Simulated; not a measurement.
# B6Ni3Er2, PBE: a self-consistent calculation at fixed positions

Program: an electronic-structure code (development build), plane waves with its own PAW datasets. The cell is a known structure type with other elements put in, then strained and with its atoms displaced. It was generated, and needn't be a real material.

## Input

Lengths are in Å, energies in eV and positions fractional. Keys for the starting density, mixing and convergence are left out.

```yaml
crystal:
  lattice:
    - [3.895711, 4.264555, -0.096288]
    - [3.899282, -4.267715, 0.214406]
    - [-0.053238, 0.123881, -3.468106]
  atoms:
    - { symbol: B, position: [0.400901, 0.069535, 0.486426] }
    - { symbol: B, position: [0.604223, 0.921611, 0.504959] }
    - { symbol: B, position: [0.089403, 0.395737, 0.48779] }
    - { symbol: B, position: [0.942033, 0.606975, 0.481954] }
    - { symbol: Ni, position: [0.992676, 0.003829, 0.492488] }
    - { symbol: B, position: [0.367104, 0.359283, 0.492456] }
    - { symbol: B, position: [0.645737, 0.607657, 0.49887] }
    - { symbol: Ni, position: [0.227367, 0.205842, 0.987892] }
    - { symbol: Ni, position: [0.778757, 0.761372, 0.988675] }
    - { symbol: Er, position: [0.281155, 0.744883, 0.987288] }
    - { symbol: Er, position: [0.711928, 0.255575, 0.021017] }
kpoints:
  mp_grid: { grid: [3, 3, 5], shift: [0.0, 0.5, 0.0] }
magnetization:
  spin_polarized: false
scf:
  occupations: { method: fermi_dirac, width: 0.0574 }
  lower_state_search: "off"
hamiltonian:
  pseudopotentials: { kind: paw }
  xc: pbe
basis:
  ecutwfc: 420
```

## Result

- Free energy: -42630.2007 eV per cell, -3875.4728 eV per atom (its zero depends on the PAW datasets)
- Energy extrapolated to zero smearing: -42629.9583 eV per cell
- Valence electrons: 116
- k-points at the start of the run: 23
- Spin: not polarised

Electrons near each atom are the smooth valence density's integral over a sphere (radii in Å: B 1.15, Ni 1.38, Er 1.40). The spheres may overlap, only waves up to 11 Å⁻¹ are summed, and the values aren't ionic charges.

| Atom | Electrons |
|---|---|
| B 1 | 3.45 |
| B 2 | 3.30 |
| B 3 | 3.37 |
| B 4 | 3.34 |
| Ni 5 | 17.96 |
| B 6 | 3.32 |
| B 7 | 3.15 |
| Ni 8 | 18.30 |
| Ni 9 | 18.26 |
| Er 10 | 20.19 |
| Er 11 | 20.19 |

Long-wave Fourier components of the smooth valence density, as its integral over the cell times exp(-iG·r), in electrons:

| h k l | d, Å | Re | Im |
|---|---|---|---|
| 1 0 0 | 5.751 | 10.8 | 0.23 |
| 0 1 0 | 5.746 | 18.0 | -0.02 |
| 1 -1 0 | 4.258 | 12.7 | -3.85 |
| 1 1 0 | 3.896 | 11.8 | -1.02 |
| 0 0 1 | 3.460 | 35.7 | 0.09 |
| 0 1 -1 | 3.062 | -4.97 | 1.11 |
| 1 0 1 | 3.000 | -10.9 | -0.97 |
| 1 0 -1 | 2.931 | -16.7 | -0.53 |
| 2 0 0 | 2.876 | -35.6 | 0.80 |
| 0 1 1 | 2.875 | -11.1 | 0.96 |
| 0 2 0 | 2.873 | -37.0 | -5.60 |
| 1 -1 1 | 2.785 | -14.5 | -2.44 |
| 2 -1 0 | 2.668 | 26.9 | 1.78 |
| 1 -2 0 | 2.666 | 22.6 | 0.82 |

This state isn't known to be the ground state.
